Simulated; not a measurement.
# As2Rh2La2, HSE06: a self-consistent calculation at fixed positions

Program: an electronic-structure code (development build), plane waves with its own PAW datasets. The cell is strained, with displaced atoms. It was generated, and needn't be a real material.

## Input

Lengths are in Å, energies in eV and positions fractional. Keys for the starting density, mixing and convergence are left out.

```yaml
crystal:
  lattice:
    - [0.02654, 4.095966, -0.072]
    - [4.126751, 0.02654, 0.076803]
    - [1.93953, 2.189795, -7.406467]
  atoms:
    - { symbol: As, position: [0.061766, 0.066655, 0.957899] }
    - { symbol: As, position: [0.796698, 0.262351, 0.499025] }
    - { symbol: Rh, position: [0.112732, 0.144893, 0.698235] }
    - { symbol: Rh, position: [0.908407, 0.384008, 0.15792] }
    - { symbol: La, position: [0.503932, 0.586325, 0.837829] }
    - { symbol: La, position: [0.314579, 0.786429, 0.368218] }
kpoints:
  mp_grid: { grid: [3, 3, 2], shift: [0, 0, 0] }
magnetization:
  spin_polarized: false
scf:
  occupations: { method: fermi_dirac }
hamiltonian:
  pseudopotentials: { kind: paw }
  xc: hse06
basis:
  ecutwfc: 420
```

## Result

The hybrid ran on the mesh above. Its free energy and density were then corrected to a 5×5×3 mesh, by adding the change that a PBE run showed between the two meshes.

- Free energy: -35037.1477 eV per cell, -5839.5246 eV per atom (its zero depends on the PAW datasets)
- Valence electrons: 86
- k-points at the start of the run: 10
- Spin: not polarised

Electrons near each atom are the smooth valence density's integral over a sphere (radii in Å: As 1.40, Rh 1.40, La 1.40). The spheres may overlap, only waves up to 11 Å⁻¹ are summed, and the values aren't ionic charges.

| Atom | Electrons |
|---|---|
| As 1 | 15.37 |
| As 2 | 14.50 |
| Rh 3 | 17.15 |
| Rh 4 | 16.50 |
| La 5 | 8.36 |
| La 6 | 8.20 |

Long-wave Fourier components of the smooth valence density, as its integral over the cell times exp(-iG·r), in electrons:

| h k l | d, Å | Re | Im |
|---|---|---|---|
| 0 0 1 | 7.402 | 1.74 | 6.34 |
| 0 1 0 | 4.012 | 4.32 | -26.8 |
| 1 0 1 | 3.982 | 19.5 | -5.62 |
| 0 1 1 | 3.935 | 5.11 | 16.6 |
| 1 0 0 | 3.910 | 26.7 | 0.25 |
| 0 0 2 | 3.701 | 3.32 | -2.87 |
| 0 1 -1 | 3.224 | -3.95 | -8.97 |
| 1 0 2 | 3.207 | 9.92 | -4.33 |
| 0 1 2 | 3.108 | -9.21 | 0.70 |
| 1 0 -1 | 3.097 | -2.54 | -5.75 |
| 1 1 1 | 2.926 | -0.94 | -1.00 |
| 1 -1 0 | 2.885 | -0.25 | 8.56 |
| 1 -1 1 | 2.736 | 11.9 | 23.7 |
| 1 1 0 | 2.722 | 17.6 | -33.3 |

This state isn't known to be the ground state.
